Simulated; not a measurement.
# O6B2Ho2, PBE: a self-consistent calculation at fixed positions

Program: an electronic-structure code (development build), plane waves with its own PAW datasets. The cell is a known structure type with other elements put in, then strained and with its atoms displaced. It was generated, and needn't be a real material.

## Input

Lengths are in Å, energies in eV and positions fractional. Keys for the starting density, mixing and convergence are left out.

```yaml
crystal:
  lattice:
    - [4.997939, 0.080437, -0.039565]
    - [-2.429309, 4.137077, 0.026968]
    - [-2.518142, 1.361103, 5.386304]
  atoms:
    - { symbol: O, position: [0.980507, 0.753366, 0.769861] }
    - { symbol: O, position: [0.221495, 0.418014, 0.756564] }
    - { symbol: O, position: [0.53271, 0.036506, 0.770341] }
    - { symbol: O, position: [0.011505, 0.226828, 0.239136] }
    - { symbol: O, position: [0.734514, 0.501888, 0.25775] }
    - { symbol: O, position: [0.478469, 0.991433, 0.249623] }
    - { symbol: B, position: [0.262488, 0.727132, 0.737939] }
    - { symbol: B, position: [0.727175, 0.225537, 0.210273] }
    - { symbol: Ho, position: [0.99983, 0.999564, 0.995786] }
    - { symbol: Ho, position: [0.496386, 0.470785, 0.532421] }
kpoints:
  mp_grid: { grid: [4, 5, 4], shift: [0.5, 0.0, 0.5] }
magnetization:
  spin_polarized: false
scf:
  occupations: { method: fermi_dirac }
  lower_state_search: "off"
hamiltonian:
  pseudopotentials: { kind: paw }
  xc: pbe
basis:
  ecutwfc: 420
```

## Result

- Free energy: -26360.5038 eV per cell, -2636.0504 eV per atom (its zero depends on the PAW datasets)
- Energy extrapolated to zero smearing: -26359.8277 eV per cell
- Valence electrons: 84
- k-points at the start of the run: 40
- Spin: not polarised

Electrons near each atom are the smooth valence density's integral over a sphere (radii in Å: O 0.95, B 1.15, Ho 1.40). The spheres may overlap, only waves up to 11 Å⁻¹ are summed, and the values aren't ionic charges.

| Atom | Electrons |
|---|---|
| O 1 | 5.79 |
| O 2 | 5.97 |
| O 3 | 5.89 |
| O 4 | 5.92 |
| O 5 | 5.79 |
| O 6 | 6.03 |
| B 7 | 4.49 |
| B 8 | 5.90 |
| Ho 9 | 19.34 |
| Ho 10 | 19.13 |

Long-wave Fourier components of the smooth valence density, as its integral over the cell times exp(-iG·r), in electrons:

| h k l | d, Å | Re | Im |
|---|---|---|---|
| 0 0 1 | 5.364 | 2.50 | 3.87 |
| 1 0 0 | 4.187 | 0.20 | 0.42 |
| 1 -1 -1 | 4.103 | -0.24 | -1.85 |
| 0 1 0 | 4.038 | 1.70 | -6.23 |
| 1 0 -1 | 3.846 | 20.6 | 1.70 |
| 1 -1 0 | 3.718 | 21.4 | -2.98 |
| 0 1 1 | 3.712 | 22.5 | -0.84 |
| 1 -1 -2 | 2.936 | 31.7 | 3.19 |
| 1 0 1 | 2.936 | 35.5 | -0.62 |
| 0 1 -1 | 2.892 | 33.6 | 4.90 |
| 0 0 2 | 2.682 | -2.77 | -2.69 |
| 1 0 -2 | 2.602 | 1.08 | -5.70 |
| 0 1 2 | 2.554 | -2.21 | 6.14 |
| 1 -1 1 | 2.542 | -0.05 | 5.36 |

This state isn't known to be the ground state.
